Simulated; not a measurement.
# CdSe4Ga2, PBE: a self-consistent calculation at fixed positions

Program: an electronic-structure code (development build), plane waves with its own PAW datasets. The cell is a crystal's, with a point defect. It was generated, and needn't be a real material.

## Input

Lengths are in Å, energies in eV and positions fractional. Keys for the starting density, mixing and convergence are left out.

```yaml
crystal:
  lattice:
    - [0.025913, 5.794744, 0.043171]
    - [5.818573, 0.025913, -0.031324]
    - [2.951505, 2.869999, -5.431568]
  atoms:
    - { symbol: Cd, position: [0.415692, 0.395795, 0.743868] }
    - { symbol: Se, position: [0.640807, 0.152984, 0.219159] }
    - { symbol: Se, position: [0.910835, 0.892451, 0.691134] }
    - { symbol: Se, position: [0.129248, 0.5743, 0.250333] }
    - { symbol: Ga, position: [0.720839, 0.270304, 0.501508] }
    - { symbol: Ga, position: [0.513378, 0.589922, 0.980749] }
    - { symbol: Se, position: [0.061292, 0.028042, 0.97826] }
kpoints:
  mp_grid: { grid: [4, 4, 4], shift: [0.0, 0.5, 0.0] }
magnetization:
  spin_polarized: false
scf:
  occupations: { method: fermi_dirac }
  lower_state_search: "off"
hamiltonian:
  pseudopotentials: { kind: paw }
  xc: pbe
basis:
  ecutwfc: 420
```

## Result

- Free energy: -37695.5181 eV per cell, -5385.0740 eV per atom (its zero depends on the PAW datasets)
- Energy extrapolated to zero smearing: -37695.4722 eV per cell
- Valence electrons: 110
- k-points at the start of the run: 32
- Spin: not polarised

Electrons near each atom are the smooth valence density's integral over a sphere (radii in Å: Cd 1.40, Se 1.40, Ga 1.40). The spheres may overlap, only waves up to 11 Å⁻¹ are summed, and the values aren't ionic charges.

| Atom | Electrons |
|---|---|
| Cd 1 | 19.05 |
| Se 2 | 14.92 |
| Se 3 | 14.93 |
| Se 4 | 15.16 |
| Ga 5 | 12.32 |
| Ga 6 | 12.30 |
| Se 7 | 14.98 |

Long-wave Fourier components of the smooth valence density, as its integral over the cell times exp(-iG·r), in electrons:

| h k l | d, Å | Re | Im |
|---|---|---|---|
| 0 0 1 | 5.437 | 10.6 | 6.07 |
| 0 1 1 | 5.153 | 0.83 | 11.3 |
| 1 0 0 | 5.145 | -2.78 | 6.12 |
| 0 1 0 | 5.107 | -4.59 | -14.4 |
| 1 0 1 | 5.082 | 0.95 | -19.8 |
| 1 1 1 | 4.124 | 7.46 | -3.39 |
| 1 -1 0 | 4.087 | 15.4 | -1.20 |
| 1 -1 -1 | 3.296 | 15.7 | -44.1 |
| 1 1 0 | 3.290 | 35.6 | 34.8 |
| 1 1 2 | 3.281 | 33.8 | -53.0 |
| 1 -1 1 | 3.239 | 27.4 | 54.3 |
| 1 0 -1 | 3.094 | -3.47 | -9.02 |
| 0 1 2 | 3.091 | 9.80 | -5.84 |
| 0 1 -1 | 3.062 | 4.91 | 6.69 |

This state isn't known to be the ground state.
